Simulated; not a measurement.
# Cu2O4Ag2, a composed functional +U: a self-consistent calculation at fixed positions

Program: an electronic-structure code (development build), plane waves with its own PAW datasets. The cell is disordered. It was generated, and needn't be a real material. It carries a charge of -1 e.

## Input

Lengths are in Å, energies in eV and positions fractional. Keys for the starting density, mixing and convergence are left out.

```yaml
crystal:
  lattice:
    - [4.337723, 0.167659, 0.411431]
    - [-0.084331, 4.715731, -0.718842]
    - [-0.458858, -0.490915, 5.028846]
  atoms:
    - { symbol: Cu, position: [0.29918, 0.528009, 0.897501], spin: 1.0 }
    - { symbol: Cu, position: [0.218652, 0.35592, 0.360712], spin: 1.0 }
    - { symbol: O, position: [0.718094, 0.486516, 0.137692], spin: 0.0 }
    - { symbol: O, position: [0.806994, 0.380077, 0.786549], spin: 0.0 }
    - { symbol: O, position: [0.076692, 0.095031, 0.765254], spin: 0.0 }
    - { symbol: O, position: [0.213257, 0.837278, 0.471287], spin: 0.0 }
    - { symbol: Ag, position: [0.713318, 0.748361, 0.580383], spin: 0.0 }
    - { symbol: Ag, position: [0.700221, 0.004201, 0.138225], spin: 0.0 }
kpoints:
  mp_grid: { grid: [4, 4, 4], shift: [0.0, 0.5, 0.0] }
magnetization:
  spin_polarized: true
scf:
  occupations: { method: fermi_dirac }
  lower_state_search: "off"
hamiltonian:
  pseudopotentials: { kind: paw }
  xc:
    exchange: { pbe: { weight: 1.0, kappa: 0.97, mu: 0.2234 } }
    correlation: { pbesol: 1.0 }
  hubbard:
    projectors: all-electron-ortho-atomic
    sites: [{ species: Cu, l: d, u_eff: 4.28 }]
total_charge: -1
basis:
  ecutwfc: 420
```

## Result

- Free energy: -30730.8696 eV per cell, -3841.3587 eV per atom (its zero depends on the PAW datasets)
- Energy extrapolated to zero smearing: -30730.8298 eV per cell
- Valence electrons: 101
- k-points at the start of the run: 32
- Spin: collinear, with every site's spin moment under 0.01 μB

Electrons near each atom are the smooth valence density's integral over a sphere (radii in Å: Cu 1.40, O 0.95, Ag 1.40). The spheres may overlap, only waves up to 11 Å⁻¹ are summed, and the values aren't ionic charges.

| Atom | Electrons |
|---|---|
| Cu 1 | 18.42 |
| Cu 2 | 18.34 |
| O 3 | 5.49 |
| O 4 | 5.46 |
| O 5 | 5.45 |
| O 6 | 5.47 |
| Ag 7 | 18.17 |
| Ag 8 | 18.01 |

Long-wave Fourier components of the smooth valence density, as the integral over the cell of the density times exp(-iG·r), in electrons:

| h k l | d, Å | Re | Im |
|---|---|---|---|
| 0 0 1 | 4.921 | -1.10 | -1.90 |
| 0 1 0 | 4.627 | -13.3 | 2.63 |
| 1 0 0 | 4.360 | -3.61 | 0.08 |
| 0 1 -1 | 3.874 | 9.37 | 1.01 |
| 1 0 1 | 3.266 | -5.18 | 5.58 |
| 1 0 -1 | 3.261 | -7.64 | 0.19 |
| 1 1 0 | 3.183 | -13.4 | 15.7 |
| 1 -1 0 | 3.163 | 17.9 | 32.2 |
| 0 1 1 | 3.024 | -13.8 | -14.8 |
| 1 1 -1 | 2.902 | 7.19 | 0.98 |
| 1 -1 1 | 2.890 | -9.77 | 13.0 |
| 1 1 1 | 2.491 | 27.8 | 24.0 |
| 1 -1 -1 | 2.479 | -17.3 | 5.53 |
| 0 0 2 | 2.461 | 1.04 | 6.03 |

This state isn't known to be the ground state.
